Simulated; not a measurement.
# Ba2Fe4S6, r2SCAN: a self-consistent calculation at fixed positions

Program: an electronic-structure code (development build), plane waves with its own PAW datasets. The cell is strained, with displaced atoms. It was generated, and needn't be a real material.

## Input

Lengths are in Å, energies in eV and positions fractional. Keys for the starting density, mixing and convergence are left out.

```yaml
crystal:
  lattice:
    - [4.412502, 5.639265, 0.001637]
    - [4.424231, -5.648447, 0.000374]
    - [-0.00121, -0.000595, -5.325056]
  atoms:
    - { symbol: Ba, position: [0.682011, 0.315569, 0.775431] }
    - { symbol: Ba, position: [0.316134, 0.701615, 0.250604] }
    - { symbol: Fe, position: [0.839745, 0.833357, 0.993951] }
    - { symbol: Fe, position: [0.169468, 0.158657, 0.508909] }
    - { symbol: Fe, position: [0.155469, 0.15153, 0.00771] }
    - { symbol: Fe, position: [0.852063, 0.860597, 0.520375] }
    - { symbol: S, position: [0.597426, 0.814992, 0.740235] }
    - { symbol: S, position: [0.41859, 0.167855, 0.257105] }
    - { symbol: S, position: [0.833999, 0.589383, 0.255714] }
    - { symbol: S, position: [0.181043, 0.429429, 0.747001] }
    - { symbol: S, position: [0.114365, 0.872059, 0.737846] }
    - { symbol: S, position: [0.883109, 0.120055, 0.262059] }
kpoints:
  mp_grid: { grid: [3, 3, 4], shift: [0.5, 0.5, 0.0] }
magnetization:
  spin_polarized: false
scf:
  occupations: { method: cold, width: 0.0912 }
  lower_state_search: "off"
hamiltonian:
  pseudopotentials: { kind: paw }
  xc: r2scan
basis:
  ecutwfc: 500
```

## Result

- Free energy: -35316.5100 eV per cell, -2943.0425 eV per atom (its zero depends on the PAW datasets)
- Energy extrapolated to zero smearing: -35316.5106 eV per cell
- Valence electrons: 120
- k-points at the start of the run: 19
- Spin: not polarised

Electrons near each atom are the smooth valence density's integral over a sphere (radii in Å: Ba 1.40, Fe 1.40, S 1.32). The spheres may overlap, only waves up to 11 Å⁻¹ are summed, and the values aren't ionic charges.

| Atom | Electrons |
|---|---|
| Ba 1 | 7.29 |
| Ba 2 | 7.30 |
| Fe 3 | 15.94 |
| Fe 4 | 15.87 |
| Fe 5 | 15.72 |
| Fe 6 | 16.16 |
| S 7 | 5.52 |
| S 8 | 5.42 |
| S 9 | 5.36 |
| S 10 | 5.31 |
| S 11 | 5.48 |
| S 12 | 5.40 |

Long-wave Fourier components of the smooth valence density, as its integral over the cell times exp(-iG·r), in electrons:

| h k l | d, Å | Re | Im |
|---|---|---|---|
| 0 1 0 | 6.965 | 31.0 | 0.95 |
| 1 0 0 | 6.951 | 29.7 | -0.63 |
| 1 -1 0 | 5.644 | 49.3 | -1.85 |
| 0 0 1 | 5.325 | -0.31 | 2.35 |
| 1 1 0 | 4.418 | -15.1 | 0.98 |
| 0 1 -1 | 4.231 | -1.67 | 0.68 |
| 0 1 1 | 4.230 | -2.48 | 0.86 |
| 1 0 -1 | 4.228 | 3.09 | 0.78 |
| 1 0 1 | 4.226 | -3.76 | 3.17 |
| 1 -1 -1 | 3.874 | 0.25 | -4.54 |
| 1 -1 1 | 3.873 | -1.18 | 2.05 |
| 0 2 0 | 3.483 | -24.2 | -0.22 |
| 2 0 0 | 3.475 | -25.7 | 1.11 |
| 1 -2 0 | 3.464 | 35.1 | -0.36 |

This state isn't known to be the ground state.
